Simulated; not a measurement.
# Th2Si4Mn4, PBEsol: a self-consistent calculation at fixed positions

Program: an electronic-structure code (development build), plane waves with its own PAW datasets. The cell is strained, with displaced atoms. It was generated, and needn't be a real material.

## Input

Lengths are in Å, energies in eV and positions fractional. Keys for the starting density, mixing and convergence are left out.

```yaml
crystal:
  lattice:
    - [-1.981021, 2.047615, 5.231817]
    - [3.953, 0.011734, -0.007961]
    - [0.023469, 7.987582, 0.086738]
  atoms:
    - { symbol: Th, position: [0.048142, 0.035167, 0.943195] }
    - { symbol: Th, position: [0.983612, 0.96546, 0.526803] }
    - { symbol: Si, position: [0.787236, 0.345295, 0.296227] }
    - { symbol: Si, position: [0.788724, 0.401956, 0.805811] }
    - { symbol: Si, position: [0.245031, 0.598082, 0.174516] }
    - { symbol: Si, position: [0.186926, 0.627555, 0.690138] }
    - { symbol: Mn, position: [0.488393, 0.272657, 0.627531] }
    - { symbol: Mn, position: [0.519691, 0.2172, 0.13732] }
    - { symbol: Mn, position: [0.501098, 0.799347, 0.861139] }
    - { symbol: Mn, position: [0.555072, 0.729247, 0.364251] }
kpoints:
  mp_grid: { grid: [4, 5, 3], shift: [0.0, 0.5, 0.5] }
magnetization:
  spin_polarized: false
scf:
  occupations: { method: fermi_dirac, width: 0.026 }
  lower_state_search: "off"
hamiltonian:
  pseudopotentials: { kind: paw }
  xc: pbesol
basis:
  ecutwfc: 420
```

## Result

- Free energy: -44074.4685 eV per cell, -4407.4469 eV per atom (its zero depends on the PAW datasets)
- Energy extrapolated to zero smearing: -44074.4509 eV per cell
- Valence electrons: 100
- k-points at the start of the run: 31
- Spin: not polarised

Electrons near each atom are the smooth valence density's integral over a sphere (radii in Å: Th 1.40, Si 1.40, Mn 1.40). The spheres may overlap, only waves up to 11 Å⁻¹ are summed, and the values aren't ionic charges.

| Atom | Electrons |
|---|---|
| Th 1 | 8.78 |
| Th 2 | 8.72 |
| Si 3 | 3.84 |
| Si 4 | 4.10 |
| Si 5 | 3.60 |
| Si 6 | 4.21 |
| Mn 7 | 14.72 |
| Mn 8 | 14.68 |
| Mn 9 | 14.75 |
| Mn 10 | 14.69 |

Long-wave Fourier components of the smooth valence density, as its integral over the cell times exp(-iG·r), in electrons:

| h k l | d, Å | Re | Im |
|---|---|---|---|
| 0 0 1 | 7.403 | -0.83 | 4.79 |
| 1 0 1 | 5.296 | 5.26 | 0.36 |
| 1 0 0 | 5.205 | -33.7 | 3.72 |
| 1 0 2 | 3.756 | 6.93 | 0.36 |
| 0 0 2 | 3.701 | -1.62 | 1.16 |
| 1 -1 0 | 3.700 | 5.90 | -1.80 |
| 0 1 0 | 3.691 | 8.51 | -0.49 |
| 1 0 -1 | 3.660 | -5.52 | -6.47 |
| 0 1 1 | 3.504 | 4.59 | 1.21 |
| 1 -1 1 | 3.492 | -9.46 | 1.82 |
| 1 -1 -1 | 3.154 | -9.49 | 1.26 |
| 0 1 -1 | 3.133 | 5.52 | -4.28 |
| 0 1 2 | 2.818 | -29.7 | 1.69 |
| 2 0 1 | 2.807 | -6.56 | 2.73 |

This state isn't known to be the ground state.
